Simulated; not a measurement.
# Ru2Br6, PBE: a self-consistent calculation at fixed positions

Program: an electronic-structure code (development build), plane waves with its own PAW datasets. The cell matches entry 4000458 of the Crystallography Open Database, at 1.007 times its volume per atom.

## Input

Lengths are in Å, energies in eV and positions fractional. Keys for the starting density, mixing and convergence are left out.

```yaml
crystal:
  lattice:
    - [6.513671, 0.0, 0.0]
    - [-3.256835, 5.641009, 0.0]
    - [0.0, 0.0, 5.884434]
  atoms:
    - { symbol: Ru, position: [0.0, 0.0, 0.0] }
    - { symbol: Ru, position: [0.0, 0.0, 0.5] }
    - { symbol: Br, position: [0.3115, 0.3115, 0.25] }
    - { symbol: Br, position: [0.0, 0.3115, 0.75] }
    - { symbol: Br, position: [0.6885, 0.0, 0.25] }
    - { symbol: Br, position: [0.6885, 0.6885, 0.75] }
    - { symbol: Br, position: [0.0, 0.6885, 0.25] }
    - { symbol: Br, position: [0.3115, 0.0, 0.75] }
kpoints:
  mp_grid: { grid: [3, 3, 3], shift: [0.0, 0.0, 0.5] }
magnetization:
  spin_polarized: false
scf:
  occupations: { method: fermi_dirac }
  lower_state_search: "off"
hamiltonian:
  pseudopotentials: { kind: paw }
  xc: pbe
basis:
  ecutwfc: 420
```

## Result

- Free energy: -28459.0405 eV per cell, -3557.3801 eV per atom (its zero depends on the PAW datasets)
- Energy extrapolated to zero smearing: -28458.9644 eV per cell
- Valence electrons: 74
- k-points at the start of the run: 6
- Spin: not polarised

Electrons near each atom are the smooth valence density's integral over a sphere (radii in Å: Ru 1.40, Br 1.40). The spheres may overlap, only waves up to 11 Å⁻¹ are summed, and the values aren't ionic charges.

| Atom | Electrons |
|---|---|
| Ru 1 | 15.15 |
| Ru 2 | 15.15 |
| Br 3 | 6.11 |
| Br 4 | 6.11 |
| Br 5 | 6.11 |
| Br 6 | 6.11 |
| Br 7 | 6.11 |
| Br 8 | 6.11 |

Long-wave Fourier components of the smooth valence density, as its integral over the cell times exp(-iG·r), in electrons:

| h k l | d, Å | Re | Im |
|---|---|---|---|
| 1 0 0 | 5.641 | 29.8 | 0.00 |
| 1 -1 0 | 5.641 | 29.8 | 0.00 |
| 0 1 0 | 5.641 | 29.8 | 0.00 |
| 1 1 0 | 3.257 | 11.1 | 0.00 |
| 2 -1 0 | 3.257 | 11.1 | 0.00 |
| 1 -2 0 | 3.257 | 11.1 | 0.00 |
| 0 0 2 | 2.942 | 2.38 | 0.00 |
| 1 1 1 | 2.849 | 12.9 | 0.00 |
| 1 1 -1 | 2.849 | -12.9 | 0.00 |
| 2 -1 1 | 2.849 | -12.9 | 0.00 |
| 2 -1 -1 | 2.849 | 12.9 | 0.00 |
| 1 -2 1 | 2.849 | 12.9 | 0.00 |
| 1 -2 -1 | 2.849 | -12.9 | 0.00 |
| 2 0 0 | 2.821 | 15.5 | 0.00 |

This state isn't known to be the ground state.
